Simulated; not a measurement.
# Pd10Ge6, PBE: a self-consistent calculation at fixed positions

Program: an electronic-structure code (development build), plane waves with its own PAW datasets. The cell is a known structure type with other elements put in, then strained and with its atoms displaced. It was generated, and needn't be a real material.

## Input

Lengths are in Å, energies in eV and positions fractional. Keys for the starting density, mixing and convergence are left out.

```yaml
crystal:
  lattice:
    - [0.020048, 7.056448, 0.019948]
    - [7.071372, 0.020048, 0.025595]
    - [3.521903, 3.519693, -6.525931]
  atoms:
    - { symbol: Pd, position: [0.998357, 0.003885, 0.997746] }
    - { symbol: Pd, position: [0.535188, 0.476899, 0.985837] }
    - { symbol: Pd, position: [0.814003, 0.324451, 0.698095] }
    - { symbol: Pd, position: [0.325692, 0.481774, 0.72288] }
    - { symbol: Pd, position: [0.503677, 0.016175, 0.696228] }
    - { symbol: Pd, position: [0.951888, 0.810343, 0.714942] }
    - { symbol: Pd, position: [0.702235, 0.498466, 0.304837] }
    - { symbol: Pd, position: [0.185525, 0.694175, 0.302839] }
    - { symbol: Pd, position: [0.059164, 0.193355, 0.279355] }
    - { symbol: Pd, position: [0.553066, 0.033046, 0.262546] }
    - { symbol: Ge, position: [0.8788, 0.383318, 0.007871] }
    - { symbol: Ge, position: [0.380993, 0.123601, 0.99016] }
    - { symbol: Ge, position: [0.113131, 0.598841, 0.998227] }
    - { symbol: Ge, position: [0.618213, 0.867924, 0.991926] }
    - { symbol: Ge, position: [0.257485, 0.244517, 0.49982] }
    - { symbol: Ge, position: [0.76095, 0.725986, 0.496157] }
kpoints:
  mp_grid: { grid: [3, 3, 3], shift: [0.0, 0.5, 0.0] }
magnetization:
  spin_polarized: false
scf:
  occupations: { method: methfessel_paxton, width: 0.0807 }
  lower_state_search: "off"
hamiltonian:
  pseudopotentials: { kind: paw }
  xc: pbe
basis:
  ecutwfc: 420
```

## Result

- Free energy: -95497.6038 eV per cell, -5968.6002 eV per atom (its zero depends on the PAW datasets)
- Energy extrapolated to zero smearing: -95497.6031 eV per cell
- Valence electrons: 264
- k-points at the start of the run: 14
- Spin: not polarised

Electrons near each atom are the smooth valence density's integral over a sphere (radii in Å: Pd 1.40, Ge 1.40). The spheres may overlap, only waves up to 11 Å⁻¹ are summed, and the values aren't ionic charges.

| Atom | Electrons |
|---|---|
| Pd 1 | 17.01 |
| Pd 2 | 17.13 |
| Pd 3 | 17.00 |
| Pd 4 | 17.04 |
| Pd 5 | 17.03 |
| Pd 6 | 17.02 |
| Pd 7 | 17.02 |
| Pd 8 | 16.98 |
| Pd 9 | 17.01 |
| Pd 10 | 17.00 |
| Ge 11 | 13.05 |
| Ge 12 | 12.89 |
| Ge 13 | 12.97 |
| Ge 14 | 12.82 |
| Ge 15 | 12.49 |
| Ge 16 | 12.57 |

Long-wave Fourier components of the smooth valence density, as its integral over the cell times exp(-iG·r), in electrons:

| h k l | d, Å | Re | Im |
|---|---|---|---|
| 0 0 1 | 6.548 | 25.8 | 2.06 |
| 0 1 0 | 6.241 | -4.97 | -9.85 |
| 1 0 0 | 6.227 | 0.42 | 9.82 |
| 0 1 1 | 6.204 | 1.41 | -5.22 |
| 1 0 1 | 6.197 | -4.85 | -4.25 |
| 1 1 1 | 5.009 | -7.93 | -0.05 |
| 1 -1 0 | 4.981 | 0.42 | -11.3 |
| 1 1 0 | 3.996 | -16.2 | 4.61 |
| 1 -1 1 | 3.966 | -8.67 | 8.71 |
| 1 -1 -1 | 3.962 | -9.13 | -2.21 |
| 1 1 2 | 3.961 | -10.6 | -4.05 |
| 0 1 -1 | 3.727 | 3.75 | -0.45 |
| 1 0 -1 | 3.722 | 3.28 | 5.11 |
| 1 0 2 | 3.703 | 7.24 | 1.77 |

This state isn't known to be the ground state.
